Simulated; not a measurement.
# Gd2Fe4Ge4, PBE: a self-consistent calculation at fixed positions

Program: an electronic-structure code (development build), plane waves with its own PAW datasets. The cell is a known structure type with other elements put in, at an estimated volume. It was generated, and needn't be a real material.

## Input

Lengths are in Å, energies in eV and positions fractional. Keys for the starting density, mixing and convergence are left out.

```yaml
crystal:
  lattice:
    - [2.05460775, 6.16382325, -5.41970266]
    - [4.1092155, 0.0, 0.0]
    - [-2.05460775, 2.05460775, 5.41970266]
  atoms:
    - { symbol: Gd, position: [0.0, 0.0, 0.0] }
    - { symbol: Gd, position: [0.5, 0.0, 0.5] }
    - { symbol: Fe, position: [0.125, 0.25, 0.625] }
    - { symbol: Fe, position: [0.625, 0.25, 0.125] }
    - { symbol: Fe, position: [0.375, 0.75, 0.875] }
    - { symbol: Fe, position: [0.875, 0.75, 0.375] }
    - { symbol: Ge, position: [0.33079, 0.33842, 0.00763] }
    - { symbol: Ge, position: [0.83079, 0.33842, 0.50763] }
    - { symbol: Ge, position: [0.16921, 0.66158, 0.49237] }
    - { symbol: Ge, position: [0.66921, 0.66158, 0.99237] }
kpoints:
  mp_grid: { grid: [3, 5, 4], shift: [0.0, 0.5, 0.5] }
magnetization:
  spin_polarized: true
scf:
  occupations: { method: gaussian, width: 0.2234 }
hamiltonian:
  pseudopotentials: { kind: paw }
  xc: pbe
basis:
  ecutwfc: 420
```

## Result

- Free energy: -53769.2453 eV per cell, -5376.9245 eV per atom (its zero depends on the PAW datasets)
- Energy extrapolated to zero smearing: -53769.1431 eV per cell
- Valence electrons: 156
- k-points at the start of the run: 30
- Spin: collinear
- Total spin moment of the cell: about 13.7 μB

Electrons near each atom are the smooth valence density's integral over a sphere (radii in Å: Gd 1.40, Fe 1.40, Ge 1.40). The spheres may overlap, only waves up to 11 Å⁻¹ are summed, and the values aren't ionic charges. The spin moments are the program's own, from other spheres that don't overlap.

| Atom | Electrons | Spin moment, μB |
|---|---|---|
| Gd 1 | 15.57 | 6.99 |
| Gd 2 | 15.57 | 6.99 |
| Fe 3 | 16.08 | -0.13 |
| Fe 4 | 16.08 | -0.13 |
| Fe 5 | 16.08 | -0.13 |
| Fe 6 | 16.08 | -0.13 |
| Ge 7 | 13.40 | 0.00 |
| Ge 8 | 13.40 | 0.00 |
| Ge 9 | 13.40 | 0.00 |
| Ge 10 | 13.40 | 0.00 |

Long-wave Fourier components of the smooth valence density, as its integral over the cell times exp(-iG·r), in electrons:

| h k l | d, Å | Re | Im |
|---|---|---|---|
| 1 0 -1 | 5.420 | -49.8 | 0.00 |
| 0 1 0 | 3.842 | 1.76 | 0.00 |
| 1 0 1 | 3.842 | 1.77 | 0.00 |
| 1 1 -1 | 3.842 | 1.77 | 0.00 |
| 2 0 0 | 3.842 | 1.77 | 0.00 |
| 1 -1 1 | 2.906 | 13.1 | 0.00 |
| 2 1 0 | 2.906 | 13.1 | 0.00 |
| 0 0 2 | 2.713 | 55.2 | 0.00 |
| 1 -1 -1 | 2.713 | 55.2 | 0.00 |
| 2 1 -2 | 2.713 | 55.2 | 0.00 |
| 3 0 -1 | 2.713 | 55.2 | 0.00 |
| 2 0 -2 | 2.710 | 39.6 | 0.00 |
| 0 1 -2 | 2.561 | 43.7 | 0.00 |
| 1 1 1 | 2.561 | 43.7 | 0.00 |

This state isn't known to be the ground state.
